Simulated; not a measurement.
# O8Pb4As2Li2, a composed functional: a self-consistent calculation at fixed positions

Program: an electronic-structure code (development build), plane waves with its own PAW datasets. The cell is a known structure type with other elements put in, then strained and with its atoms displaced. It was generated, and needn't be a real material.

## Input

Lengths are in Å, energies in eV and positions fractional. Keys for the starting density, mixing and convergence are left out.

```yaml
crystal:
  lattice:
    - [5.55401, 0.026851, -0.004115]
    - [2.749466, -5.769955, 0.002686]
    - [0.005655, 0.006356, -7.514441]
  atoms:
    - { symbol: O, position: [0.37498, 0.269931, 0.366788] }
    - { symbol: O, position: [0.634451, 0.727003, 0.861038] }
    - { symbol: Pb, position: [0.403772, 0.206381, 0.998628] }
    - { symbol: Pb, position: [0.60402, 0.797189, 0.504333] }
    - { symbol: O, position: [0.173759, 0.664561, 0.515483] }
    - { symbol: O, position: [0.832171, 0.336644, 0.017786] }
    - { symbol: As, position: [0.298352, 0.397335, 0.559751] }
    - { symbol: As, position: [0.690719, 0.609025, 0.048661] }
    - { symbol: Li, position: [0.798978, 0.406815, 0.770401] }
    - { symbol: Li, position: [0.200053, 0.587179, 0.267249] }
    - { symbol: O, position: [0.106996, 0.325866, 0.653523] }
    - { symbol: O, position: [0.895053, 0.678782, 0.158552] }
    - { symbol: O, position: [0.574137, 0.324317, 0.657564] }
    - { symbol: O, position: [0.424817, 0.674875, 0.155635] }
    - { symbol: Pb, position: [0.937446, 0.121388, 0.349558] }
    - { symbol: Pb, position: [0.064012, 0.867114, 0.847334] }
kpoints:
  mp_grid: { grid: [4, 3, 3], shift: [0.0, 0.5, 0.5] }
magnetization:
  spin_polarized: false
scf:
  occupations: { method: fermi_dirac, width: 0.0198 }
  lower_state_search: "off"
hamiltonian:
  pseudopotentials: { kind: paw }
  xc: { exchange: rpw86, correlation: vwn5 }
basis:
  ecutwfc: 420
```

## Result

- Free energy: -63264.5182 eV per cell, -3954.0324 eV per atom (its zero depends on the PAW datasets)
- Energy extrapolated to zero smearing: -63264.5133 eV per cell
- Valence electrons: 140
- k-points at the start of the run: 19
- Spin: not polarised

Electrons near each atom are the smooth valence density's integral over a sphere (radii in Å: O 0.95, Pb 1.40, As 1.40, Li 1.40). The spheres may overlap, only waves up to 11 Å⁻¹ are summed, and the values aren't ionic charges.

| Atom | Electrons |
|---|---|
| O 1 | 5.90 |
| O 2 | 5.98 |
| Pb 3 | 11.84 |
| Pb 4 | 11.84 |
| O 5 | 5.96 |
| O 6 | 5.95 |
| As 7 | 18.96 |
| As 8 | 18.64 |
| Li 9 | 4.61 |
| Li 10 | 4.64 |
| O 11 | 6.11 |
| O 12 | 5.93 |
| O 13 | 5.97 |
| O 14 | 5.98 |
| Pb 15 | 11.83 |
| Pb 16 | 11.85 |

Long-wave Fourier components of the smooth valence density, as its integral over the cell times exp(-iG·r), in electrons:

| h k l | d, Å | Re | Im |
|---|---|---|---|
| 0 0 1 | 7.514 | -0.01 | 1.41 |
| 0 1 0 | 5.783 | -19.8 | 0.90 |
| 1 0 0 | 5.025 | -7.75 | 0.08 |
| 1 1 0 | 4.988 | -6.35 | 1.46 |
| 0 1 -1 | 4.587 | -2.94 | 12.2 |
| 0 1 1 | 4.579 | 1.81 | 10.1 |
| 1 0 1 | 4.181 | 4.86 | 20.2 |
| 1 0 -1 | 4.173 | -6.59 | 20.9 |
| 1 1 1 | 4.157 | -4.87 | -21.1 |
| 1 1 -1 | 4.155 | 5.74 | -19.4 |
| 0 0 2 | 3.757 | 25.9 | -6.98 |
| 1 -1 0 | 3.181 | 25.2 | 0.57 |
| 0 1 -2 | 3.153 | -9.25 | -26.9 |
| 1 2 0 | 3.153 | 25.6 | 0.09 |

This state isn't known to be the ground state.
